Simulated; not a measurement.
# Cd2Ti2O6, r2SCAN: a self-consistent calculation at fixed positions

Program: an electronic-structure code (development build), plane waves with its own PAW datasets. The cell matches entry 1010902 of the Crystallography Open Database, at 0.994 times its volume per atom.

## Input

Lengths are in Å, energies in eV and positions fractional. Keys for the starting density, mixing and convergence are left out.

```yaml
crystal:
  lattice:
    - [7.48445048, 0.0, 0.0]
    - [0.0, 3.74222524, 0.0]
    - [0.0, 0.0, 3.74222524]
  atoms:
    - { symbol: Cd, position: [0.0, 0.0, 0.0] }
    - { symbol: Cd, position: [0.5, 0.0, 0.0] }
    - { symbol: Ti, position: [0.25, 0.5, 0.5] }
    - { symbol: Ti, position: [0.75, 0.5, 0.5] }
    - { symbol: O, position: [0.0, 0.0, 0.5] }
    - { symbol: O, position: [0.5, 0.0, 0.5] }
    - { symbol: O, position: [0.25, 0.0, 0.0] }
    - { symbol: O, position: [0.75, 0.0, 0.0] }
    - { symbol: O, position: [0.0, 0.5, 0.0] }
    - { symbol: O, position: [0.5, 0.5, 0.0] }
kpoints:
  mp_grid: { grid: [3, 5, 5], shift: [0.5, 0.0, 0.0] }
magnetization:
  spin_polarized: true
scf:
  occupations: { method: fermi_dirac }
hamiltonian:
  pseudopotentials: { kind: paw }
  xc: r2scan
basis:
  ecutwfc: 500
```

## Result

- Free energy: -24942.7230 eV per cell, -2494.2723 eV per atom (its zero depends on the PAW datasets)
- Energy extrapolated to zero smearing: -24942.6261 eV per cell
- Valence electrons: 100
- k-points at the start of the run: 12
- Spin: collinear
- Total spin moment of the cell: about 3.0 μB

Electrons near each atom are the smooth valence density's integral over a sphere (radii in Å: Cd 1.40, Ti 1.40, O 0.95). The spheres may overlap, only waves up to 11 Å⁻¹ are summed, and the values aren't ionic charges. The spin moments are the program's own, from other spheres that don't overlap.

| Atom | Electrons | Spin moment, μB |
|---|---|---|
| Cd 1 | 20.91 | 0.00 |
| Cd 2 | 20.91 | 0.00 |
| Ti 3 | 10.27 | 1.36 |
| Ti 4 | 10.27 | 1.36 |
| O 5 | 5.85 | -0.02 |
| O 6 | 5.85 | -0.02 |
| O 7 | 5.84 | -0.02 |
| O 8 | 5.84 | -0.02 |
| O 9 | 5.85 | -0.02 |
| O 10 | 5.85 | -0.02 |

Long-wave Fourier components of the smooth valence density, as the integral over the cell of the density times exp(-iG·r), in electrons:

| h k l | d, Å | Re | Im |
|---|---|---|---|
| 0 0 1 | 3.742 | 23.7 | 0.00 |
| 0 1 0 | 3.742 | 23.7 | 0.00 |
| 2 0 0 | 3.742 | 23.7 | 0.00 |
| 0 1 1 | 2.646 | 29.1 | 0.00 |
| 0 1 -1 | 2.646 | 29.1 | 0.00 |
| 2 0 1 | 2.646 | 29.1 | 0.00 |
| 2 0 -1 | 2.646 | 29.1 | 0.00 |
| 2 1 0 | 2.646 | 29.1 | 0.00 |
| 2 -1 0 | 2.646 | 29.1 | 0.00 |
| 2 1 1 | 2.161 | -10.6 | 0.00 |
| 2 1 -1 | 2.161 | -10.6 | 0.00 |
| 2 -1 1 | 2.161 | -10.6 | 0.00 |
| 2 -1 -1 | 2.161 | -10.6 | 0.00 |
| 0 0 2 | 1.871 | 42.7 | 0.00 |

This state isn't known to be the ground state.
